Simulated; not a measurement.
# Ba2Ti2O6, r2SCAN +U: a self-consistent calculation at fixed positions

Program: an electronic-structure code (development build), plane waves with its own PAW datasets. The cell matches entry 1507756 of the Crystallography Open Database, at 1.038 times its volume per atom.

## Input

Lengths are in Å, energies in eV and positions fractional. Keys for the starting density, mixing and convergence are left out.

```yaml
crystal:
  lattice:
    - [4.05045629, 4.05045629, 0.0]
    - [0.0, 4.05045629, 4.06777242]
    - [4.05045629, 0.0, 4.06777242]
  atoms:
    - { symbol: Ba, position: [0.0, 0.0, 0.0] }
    - { symbol: Ba, position: [0.5, 0.5, 0.5] }
    - { symbol: Ti, position: [0.259, 0.241, 0.241] }
    - { symbol: Ti, position: [0.759, 0.741, 0.741] }
    - { symbol: O, position: [0.492, 0.008, 0.008] }
    - { symbol: O, position: [0.992, 0.508, 0.508] }
    - { symbol: O, position: [0.4925, 0.5075, 0.0075] }
    - { symbol: O, position: [0.9925, 0.0075, 0.5075] }
    - { symbol: O, position: [0.4925, 0.0075, 0.5075] }
    - { symbol: O, position: [0.9925, 0.5075, 0.0075] }
kpoints:
  mp_grid: { grid: [4, 4, 4], shift: [0.0, 0.0, 0.0] }
magnetization:
  spin_polarized: false
scf:
  occupations: { method: fermi_dirac }
hamiltonian:
  pseudopotentials: { kind: paw }
  xc: r2scan
  hubbard: { projectors: atomic, sites: [{ species: Ti, l: d, u_eff: 6.16 }] }
basis:
  ecutwfc: 500
```

## Result

- Free energy: -20353.9793 eV per cell, -2035.3979 eV per atom (its zero depends on the PAW datasets)
- Energy extrapolated to zero smearing: -20353.9793 eV per cell
- Valence electrons: 80
- k-points at the start of the run: 13
- Spin: not polarised

Electrons near each atom are the smooth valence density's integral over a sphere (radii in Å: Ba 1.40, Ti 1.40, O 0.95). The spheres may overlap, only waves up to 11 Å⁻¹ are summed, and the values aren't ionic charges.

| Atom | Electrons |
|---|---|
| Ba 1 | 7.41 |
| Ba 2 | 7.41 |
| Ti 3 | 11.40 |
| Ti 4 | 11.40 |
| O 5 | 5.75 |
| O 6 | 5.75 |
| O 7 | 5.74 |
| O 8 | 5.74 |
| O 9 | 5.74 |
| O 10 | 5.74 |

Eigenvalues of the Hubbard occupation matrices (for one spin):

- Ti 3 3d: 0.23 0.25 0.25 0.48 0.48
- Ti 4 3d: 0.23 0.25 0.25 0.48 0.48

Long-wave Fourier components of the smooth valence density, as its integral over the cell times exp(-iG·r), in electrons:

| h k l | d, Å | Re | Im |
|---|---|---|---|
| 0 1 1 | 4.068 | -16.8 | -1.05 |
| 1 0 1 | 4.051 | -16.9 | 0.00 |
| 1 1 0 | 4.051 | -16.9 | 0.00 |
| 1 0 -1 | 2.870 | 11.0 | -2.48 |
| 1 1 2 | 2.870 | 11.0 | 2.48 |
| 1 2 1 | 2.870 | 11.0 | 2.48 |
| 1 -1 0 | 2.870 | 11.0 | -2.48 |
| 0 1 -1 | 2.864 | 11.0 | 0.00 |
| 2 1 1 | 2.864 | 11.0 | 0.00 |
| 0 0 2 | 2.342 | 14.6 | -3.48 |
| 0 2 0 | 2.342 | 14.6 | -3.48 |
| 2 0 0 | 2.342 | 14.6 | 3.48 |
| 2 2 2 | 2.342 | 14.6 | -3.48 |
| 0 2 2 | 2.034 | 29.9 | -1.48 |

This state isn't known to be the ground state.
